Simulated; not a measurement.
# Se4Na4K4, r2SCAN: a self-consistent calculation at fixed positions

Program: an electronic-structure code (development build), plane waves with its own PAW datasets. The cell is a known structure type with other elements put in, at an estimated volume, with no exact symmetry. It was generated, and needn't be a real material.

## Input

Lengths are in Å, energies in eV and positions fractional. Keys for the starting density, mixing and convergence are left out.

```yaml
crystal:
  lattice:
    - [7.98001859, -0.2708121, -0.18668118]
    - [-0.16178852, 5.02927371, 0.13153089]
    - [-0.20029528, 0.23622063, 8.82678223]
  atoms:
    - { symbol: Se, position: [0.241041, 0.223427, 0.39995] }
    - { symbol: Se, position: [0.288914, 0.7351, 0.873474] }
    - { symbol: Se, position: [0.717321, 0.26216, 0.102809] }
    - { symbol: Se, position: [0.780258, 0.744643, 0.624631] }
    - { symbol: Na, position: [0.333369, 0.235359, 0.055923] }
    - { symbol: Na, position: [0.144966, 0.738144, 0.560635] }
    - { symbol: Na, position: [0.876981, 0.237402, 0.431196] }
    - { symbol: Na, position: [0.618741, 0.75749, 0.942754] }
    - { symbol: K, position: [0.488651, 0.241956, 0.696453] }
    - { symbol: K, position: [0.036972, 0.8004, 0.228167] }
    - { symbol: K, position: [0.995907, 0.210936, 0.82319] }
    - { symbol: K, position: [0.474483, 0.727965, 0.313825] }
kpoints:
  mp_grid: { grid: [3, 4, 2], shift: [0.5, 0.0, 0.5] }
magnetization:
  spin_polarized: false
scf:
  occupations: { method: fermi_dirac }
  lower_state_search: "off"
hamiltonian:
  pseudopotentials: { kind: paw }
  xc: r2scan
basis:
  ecutwfc: 500
```

## Result

- Free energy: -34051.4904 eV per cell, -2837.6242 eV per atom (its zero depends on the PAW datasets)
- Energy extrapolated to zero smearing: -34051.4904 eV per cell
- Valence electrons: 136
- k-points at the start of the run: 12
- Spin: not polarised

Electrons near each atom are the smooth valence density's integral over a sphere (radii in Å: Se 1.40, Na 1.40, K 1.40). The spheres may overlap, only waves up to 11 Å⁻¹ are summed, and the values aren't ionic charges.

| Atom | Electrons |
|---|---|
| Se 1 | 15.09 |
| Se 2 | 15.05 |
| Se 3 | 14.98 |
| Se 4 | 14.98 |
| Na 5 | 8.25 |
| Na 6 | 8.27 |
| Na 7 | 8.23 |
| Na 8 | 8.31 |
| K 9 | 7.84 |
| K 10 | 7.85 |
| K 11 | 7.82 |
| K 12 | 7.84 |

Long-wave Fourier components of the smooth valence density, as the integral over the cell of the density times exp(-iG·r), in electrons:

| h k l | d, Å | Re | Im |
|---|---|---|---|
| 0 0 1 | 8.811 | -1.08 | 2.69 |
| 1 0 0 | 7.962 | -2.41 | -5.80 |
| 1 0 -1 | 6.039 | -15.1 | 4.25 |
| 1 0 1 | 5.783 | -19.0 | 1.73 |
| 0 1 0 | 5.016 | 3.82 | -0.01 |
| 0 1 1 | 4.457 | -23.2 | -4.55 |
| 0 0 2 | 4.406 | 9.44 | 4.60 |
| 1 -1 0 | 4.372 | 2.72 | -0.84 |
| 0 1 -1 | 4.267 | 20.9 | -0.64 |
| 1 1 0 | 4.126 | 5.36 | -3.61 |
| 1 -1 -1 | 4.027 | -13.7 | 4.42 |
| 2 0 0 | 3.981 | -28.9 | 3.89 |
| 1 0 -2 | 3.928 | -35.0 | 0.02 |
| 1 -1 1 | 3.815 | -20.1 | 4.91 |

This state isn't known to be the ground state.
